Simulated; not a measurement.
# MnCl2, a composed functional: a self-consistent calculation at fixed positions

Program: an electronic-structure code (development build), plane waves with its own PAW datasets. The cell is a known structure type with other elements put in, then strained and with its atoms displaced. It was generated, and needn't be a real material.

## Input

Lengths are in Å, energies in eV and positions fractional. Keys for the starting density, mixing and convergence are left out.

```yaml
crystal:
  lattice:
    - [3.759464, -0.011731, 0.011875]
    - [-1.889891, 3.288948, -0.015975]
    - [0.025686, -2.207179, 6.110954]
  atoms:
    - { symbol: Mn, position: [0.036863, 0.030484, 0.989637], spin: 4.5 }
    - { symbol: Cl, position: [0.330065, 0.496966, 0.757418] }
    - { symbol: Cl, position: [0.74855, 0.484993, 0.242252] }
kpoints:
  mp_grid: { grid: [3, 4, 2], shift: [0, 0, 0] }
magnetization:
  spin_polarized: true
scf:
  occupations: { method: fermi_dirac }
hamiltonian:
  pseudopotentials: { kind: paw }
  xc:
    exchange: pbe
    correlation: pbe
    exx: { coeff: 0.292, omega: 0.264 }
basis:
  ecutwfc: 420
```

## Result

The hybrid ran on the mesh above. Its free energy and density were then corrected to a 6×6×3 mesh, by adding the change that a PBE run showed between the two meshes.

- Free energy: -6063.1707 eV per cell, -2021.0569 eV per atom (its zero depends on the PAW datasets)
- Valence electrons: 29
- k-points at the start of the run: 14
- Spin: collinear
- Total spin moment of the cell: about 5.0 μB

Electrons near each atom are the smooth valence density's integral over a sphere (radii in Å: Mn 1.40, Cl 1.28). The spheres may overlap, only waves up to 11 Å⁻¹ are summed, and the values aren't ionic charges. The spin moments are the program's own, from other spheres that don't overlap.

| Atom | Electrons | Spin moment, μB |
|---|---|---|
| Mn 1 | 13.70 | 4.52 |
| Cl 2 | 6.26 | 0.07 |
| Cl 3 | 6.23 | 0.07 |

Long-wave Fourier components of the smooth valence density, as the integral over the cell of the density times exp(-iG·r), in electrons:

| h k l | d, Å | Re | Im |
|---|---|---|---|
| 0 0 1 | 6.104 | 13.8 | 0.83 |
| 0 1 -1 | 3.235 | 10.2 | -2.72 |
| 1 -1 0 | 3.216 | 12.2 | -0.92 |
| 1 0 0 | 3.205 | 8.41 | -1.95 |
| 1 -1 1 | 3.089 | 3.71 | 2.39 |
| 0 1 0 | 3.084 | 2.93 | -2.43 |
| 1 0 -1 | 3.064 | 3.03 | -1.29 |
| 0 0 2 | 3.052 | 3.17 | 1.35 |
| 0 1 -2 | 2.676 | 14.9 | -2.73 |
| 1 0 1 | 2.655 | 14.7 | -2.91 |
| 1 -1 -1 | 2.651 | 14.9 | -2.71 |
| 1 -1 2 | 2.450 | 7.45 | 1.32 |
| 0 1 1 | 2.437 | 8.40 | -1.19 |
| 1 0 -2 | 2.430 | 9.05 | -3.35 |

This state isn't known to be the ground state. The atoms' spin moments are those before the correction to the finer mesh.
